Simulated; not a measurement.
# S6B2Tl2, PBEsol: a self-consistent calculation at fixed positions

Program: an electronic-structure code (development build), plane waves with its own PAW datasets. The cell is a known structure type with other elements put in, at an estimated volume. It was generated, and needn't be a real material.

## Input

Lengths are in Å, energies in eV and positions fractional. Keys for the starting density, mixing and convergence are left out.

```yaml
crystal:
  lattice:
    - [-2.721058, 0.0, 6.146219]
    - [5.894795, 0.0, 0.0]
    - [1.586868, 5.788011, 3.07311]
  atoms:
    - { symbol: S, position: [0.07831, 0.09689, 0.86722] }
    - { symbol: S, position: [0.94553, 0.46411, 0.13278] }
    - { symbol: B, position: [0.7241, 0.8051, 0.0478] }
    - { symbol: B, position: [0.7719, 0.3529, 0.9522] }
    - { symbol: S, position: [0.51661, 0.96001, 0.10538] }
    - { symbol: S, position: [0.62199, 0.56539, 0.89462] }
    - { symbol: S, position: [0.69343, 0.57983, 0.33474] }
    - { symbol: S, position: [0.02817, 0.41457, 0.66526] }
    - { symbol: Tl, position: [0.11348, 0.0855, 0.35108] }
    - { symbol: Tl, position: [0.46456, 0.93658, 0.64892] }
kpoints:
  mp_grid: { grid: [4, 4, 3], shift: [0.5, 0.5, 0.5] }
magnetization:
  spin_polarized: false
scf:
  occupations: { method: fermi_dirac }
  lower_state_search: "off"
hamiltonian:
  pseudopotentials: { kind: paw }
  xc: pbesol
basis:
  ecutwfc: 420
```

## Result

- Free energy: -28209.4687 eV per cell, -2820.9469 eV per atom (its zero depends on the PAW datasets)
- Energy extrapolated to zero smearing: -28209.4682 eV per cell
- Valence electrons: 68
- k-points at the start of the run: 24
- Spin: not polarised

Electrons near each atom are the smooth valence density's integral over a sphere (radii in Å: S 1.32, B 1.15, Tl 1.40). The spheres may overlap, only waves up to 11 Å⁻¹ are summed, and the values aren't ionic charges.

| Atom | Electrons |
|---|---|
| S 1 | 5.30 |
| S 2 | 5.29 |
| B 3 | 3.07 |
| B 4 | 3.07 |
| S 5 | 5.47 |
| S 6 | 5.46 |
| S 7 | 5.30 |
| S 8 | 5.30 |
| Tl 9 | 11.14 |
| Tl 10 | 11.14 |

Long-wave Fourier components of the smooth valence density, as the integral over the cell of the density times exp(-iG·r), in electrons:

| h k l | d, Å | Re | Im |
|---|---|---|---|
| 0 0 1 | 5.788 | 1.03 | 0.00 |
| 1 0 0 | 5.428 | 1.01 | 2.02 |
| 1 0 1 | 5.428 | 1.01 | 2.02 |
| 0 1 0 | 4.886 | 9.16 | -1.66 |
| 0 1 1 | 4.886 | -9.16 | 1.66 |
| 1 -1 1 | 3.884 | -4.99 | -9.77 |
| 1 -1 -1 | 3.884 | 4.99 | 9.77 |
| 1 0 -1 | 3.268 | -1.32 | 13.6 |
| 1 0 2 | 3.268 | -1.32 | 13.7 |
| 2 -1 0 | 3.180 | 12.2 | -1.61 |
| 2 -1 1 | 3.180 | -12.2 | 1.61 |
| 0 1 -1 | 3.138 | -3.95 | 0.34 |
| 0 1 2 | 3.138 | 3.95 | -0.34 |
| 2 0 1 | 3.073 | -7.36 | 6.79 |

This state isn't known to be the ground state.
